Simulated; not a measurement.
# SCH2, PBE0: a self-consistent calculation at fixed positions

Program: an electronic-structure code (development build), plane waves with its own PAW datasets. The system is an isolated atom, molecule or cluster in a periodic box.

## Input

Lengths are in Å, energies in eV and positions fractional. Keys for the starting density, mixing and convergence are left out.

```yaml
crystal:
  lattice:
    - [11.408713, 0.0, 0.0]
    - [0.0, 12.625325, 0.0]
    - [0.0, 0.0, 12.12035]
  atoms:
    - { symbol: S, position: [0.477052733, 0.413223863, 0.569559817] }
    - { symbol: C, position: [0.494497186, 0.514152366, 0.508130254] }
    - { symbol: H, position: [0.542710419, 0.520170252, 0.430440183] }
    - { symbol: H, position: [0.457289581, 0.586776137, 0.537558475] }
kpoints:
  mp_grid: { grid: [1, 1, 1], shift: [0, 0, 0] }
magnetization:
  spin_polarized: false
scf:
  occupations: { method: fixed }
hamiltonian:
  pseudopotentials: { kind: paw }
  xc: pbe0
basis:
  ecutwfc: 420
```

## Result

- Free energy: -1184.1824 eV per cell, -296.0456 eV per atom (its zero depends on the PAW datasets)
- Valence electrons: 12
- k-points at the start of the run: 1
- Spin: not polarised

Electrons near each atom are the smooth valence density's integral over a sphere (radii in Å: S 1.32, C 1.06, H 0.66). The spheres may overlap, only waves up to 11 Å⁻¹ are summed, and the values aren't ionic charges.

| Atom | Electrons |
|---|---|
| S 1 | 5.89 |
| C 2 | 4.59 |
| H 3 | 0.87 |
| H 4 | 0.90 |

Long-wave Fourier components of the smooth valence density, as its integral over the cell times exp(-iG·r), in electrons:

| h k l | d, Å | Re | Im |
|---|---|---|---|
| 0 1 0 | 12.625 | -10.5 | -2.11 |
| 0 0 1 | 12.120 | -10.8 | 2.48 |
| 1 0 0 | 11.409 | -11.3 | -0.96 |
| 0 1 1 | 8.743 | 10.6 | -0.29 |
| 0 1 -1 | 8.743 | 8.41 | 3.75 |
| 1 1 0 | 8.465 | 9.64 | 2.74 |
| 1 -1 0 | 8.465 | 10.2 | -1.16 |
| 1 0 1 | 8.307 | 10.7 | -1.48 |
| 1 0 -1 | 8.307 | 9.70 | 3.14 |
| 1 1 1 | 6.940 | -10.3 | -0.55 |
| 1 1 -1 | 6.940 | -7.29 | -4.03 |
| 1 -1 1 | 6.940 | -8.64 | 2.93 |
| 1 -1 -1 | 6.940 | -9.83 | -1.09 |
| 0 2 0 | 6.313 | 7.02 | 2.88 |

This state isn't known to be the ground state.
